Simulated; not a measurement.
# Ge4Mg2La4, r2SCAN: a self-consistent calculation at fixed positions

Program: an electronic-structure code (development build), plane waves with its own PAW datasets. The cell is a known structure type with other elements put in, at an estimated volume. It was generated, and needn't be a real material.

## Input

Lengths are in Å, energies in eV and positions fractional. Keys for the starting density, mixing and convergence are left out.

```yaml
crystal:
  lattice:
    - [7.316308, 0.0, 0.0]
    - [0.0, 7.316308, 0.0]
    - [0.0, 0.0, 4.297465]
  atoms:
    - { symbol: Ge, position: [0.12245, 0.62245, 0.5] }
    - { symbol: Ge, position: [0.37755, 0.12245, 0.5] }
    - { symbol: Ge, position: [0.87755, 0.37755, 0.5] }
    - { symbol: Ge, position: [0.62245, 0.87755, 0.5] }
    - { symbol: Mg, position: [0.0, 0.0, 0.5] }
    - { symbol: Mg, position: [0.5, 0.5, 0.5] }
    - { symbol: La, position: [0.17746, 0.32254, 0.0] }
    - { symbol: La, position: [0.67746, 0.17746, 0.0] }
    - { symbol: La, position: [0.82254, 0.67746, 0.0] }
    - { symbol: La, position: [0.32254, 0.82254, 0.0] }
kpoints:
  mp_grid: { grid: [3, 3, 4], shift: [0.5, 0.5, 0.0] }
magnetization:
  spin_polarized: false
scf:
  occupations: { method: methfessel_paxton, width: 0.0242 }
  lower_state_search: "off"
hamiltonian:
  pseudopotentials: { kind: paw }
  xc: r2scan
basis:
  ecutwfc: 500
```

## Result

- Free energy: -46130.7502 eV per cell, -4613.0750 eV per atom (its zero depends on the PAW datasets)
- Energy extrapolated to zero smearing: -46130.7502 eV per cell
- Valence electrons: 120
- k-points at the start of the run: 9
- Spin: not polarised

Electrons near each atom are the smooth valence density's integral over a sphere (radii in Å: Ge 1.40, Mg 1.40, La 1.40). The spheres may overlap, only waves up to 11 Å⁻¹ are summed, and the values aren't ionic charges.

| Atom | Electrons |
|---|---|
| Ge 1 | 13.24 |
| Ge 2 | 13.24 |
| Ge 3 | 13.24 |
| Ge 4 | 13.24 |
| Mg 5 | 8.92 |
| Mg 6 | 8.92 |
| La 7 | 8.31 |
| La 8 | 8.31 |
| La 9 | 8.31 |
| La 10 | 8.31 |

Long-wave Fourier components of the smooth valence density, as its integral over the cell times exp(-iG·r), in electrons:

| h k l | d, Å | Re | Im |
|---|---|---|---|
| 1 1 0 | 5.173 | -13.8 | 0.00 |
| 1 -1 0 | 5.173 | -13.8 | 0.00 |
| 0 0 1 | 4.298 | -36.5 | 0.00 |
| 0 2 0 | 3.658 | 3.67 | 0.00 |
| 2 0 0 | 3.658 | 3.67 | 0.00 |
| 1 1 1 | 3.306 | 2.79 | 0.00 |
| 1 1 -1 | 3.306 | 2.79 | 0.00 |
| 1 -1 1 | 3.306 | 2.79 | 0.00 |
| 1 -1 -1 | 3.306 | 2.79 | 0.00 |
| 1 2 0 | 3.272 | -15.7 | 0.00 |
| 1 -2 0 | 3.272 | 15.7 | 0.00 |
| 2 1 0 | 3.272 | 15.7 | 0.00 |
| 2 -1 0 | 3.272 | -15.7 | 0.00 |
| 0 2 1 | 2.786 | -23.3 | 0.00 |

This state isn't known to be the ground state.
